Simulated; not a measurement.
# HgS4Au, PBE: a self-consistent calculation at fixed positions

Program: an electronic-structure code (development build), plane waves with its own PAW datasets. The cell is a known structure type with other elements put in, then strained and with its atoms displaced. It was generated, and needn't be a real material.

## Input

Lengths are in Å, energies in eV and positions fractional. Keys for the starting density, mixing and convergence are left out.

```yaml
crystal:
  lattice:
    - [-0.0784, -0.076788, 4.355889]
    - [5.48275, -5.645613, 2.175808]
    - [5.623286, 5.707749, -2.383668]
  atoms:
    - { symbol: Hg, position: [0.991717, 0.016305, 0.005605] }
    - { symbol: S, position: [0.395066, 0.015391, 0.278214] }
    - { symbol: S, position: [0.559334, 0.27997, 0.979316] }
    - { symbol: S, position: [0.141644, 0.995536, 0.719225] }
    - { symbol: S, position: [0.856, 0.735482, 0.020996] }
    - { symbol: Au, position: [0.751576, 0.504507, 0.492551] }
kpoints:
  mp_grid: { grid: [5, 3, 3], shift: [0.5, 0.5, 0.5] }
magnetization:
  spin_polarized: false
scf:
  occupations: { method: gaussian, width: 0.0303 }
  lower_state_search: "off"
hamiltonian:
  pseudopotentials: { kind: paw }
  xc: pbe
basis:
  ecutwfc: 420
```

## Result

- Free energy: -30560.2355 eV per cell, -5093.3726 eV per atom (its zero depends on the PAW datasets)
- Energy extrapolated to zero smearing: -30560.2298 eV per cell
- Valence electrons: 63
- k-points at the start of the run: 23
- Spin: not polarised

Electrons near each atom are the smooth valence density's integral over a sphere (radii in Å: Hg 1.40, S 1.32, Au 1.40). The spheres may overlap, only waves up to 11 Å⁻¹ are summed, and the values aren't ionic charges.

| Atom | Electrons |
|---|---|
| Hg 1 | 18.61 |
| S 2 | 4.91 |
| S 3 | 4.91 |
| S 4 | 4.81 |
| S 5 | 4.85 |
| Au 6 | 17.46 |

Long-wave Fourier components of the smooth valence density, as its integral over the cell times exp(-iG·r), in electrons:

| h k l | d, Å | Re | Im |
|---|---|---|---|
| 0 0 1 | 7.949 | 9.49 | -1.50 |
| 0 1 0 | 7.869 | 9.92 | -1.68 |
| 0 1 -1 | 5.635 | 29.6 | -2.20 |
| 0 1 1 | 5.550 | 30.7 | -1.99 |
| 1 1 -1 | 4.109 | 14.7 | 14.1 |
| 1 0 -1 | 4.103 | 12.4 | -12.3 |
| 1 0 0 | 4.012 | 13.3 | 14.2 |
| 1 1 0 | 4.002 | 12.6 | -14.6 |
| 0 0 2 | 3.974 | 29.2 | 0.16 |
| 0 2 0 | 3.934 | 28.8 | -3.64 |
| 0 1 -2 | 3.570 | -7.86 | 1.62 |
| 0 2 -1 | 3.548 | -5.69 | -0.40 |
| 0 1 2 | 3.526 | -4.54 | -3.23 |
| 0 2 1 | 3.505 | -7.87 | -2.46 |

This state isn't known to be the ground state.
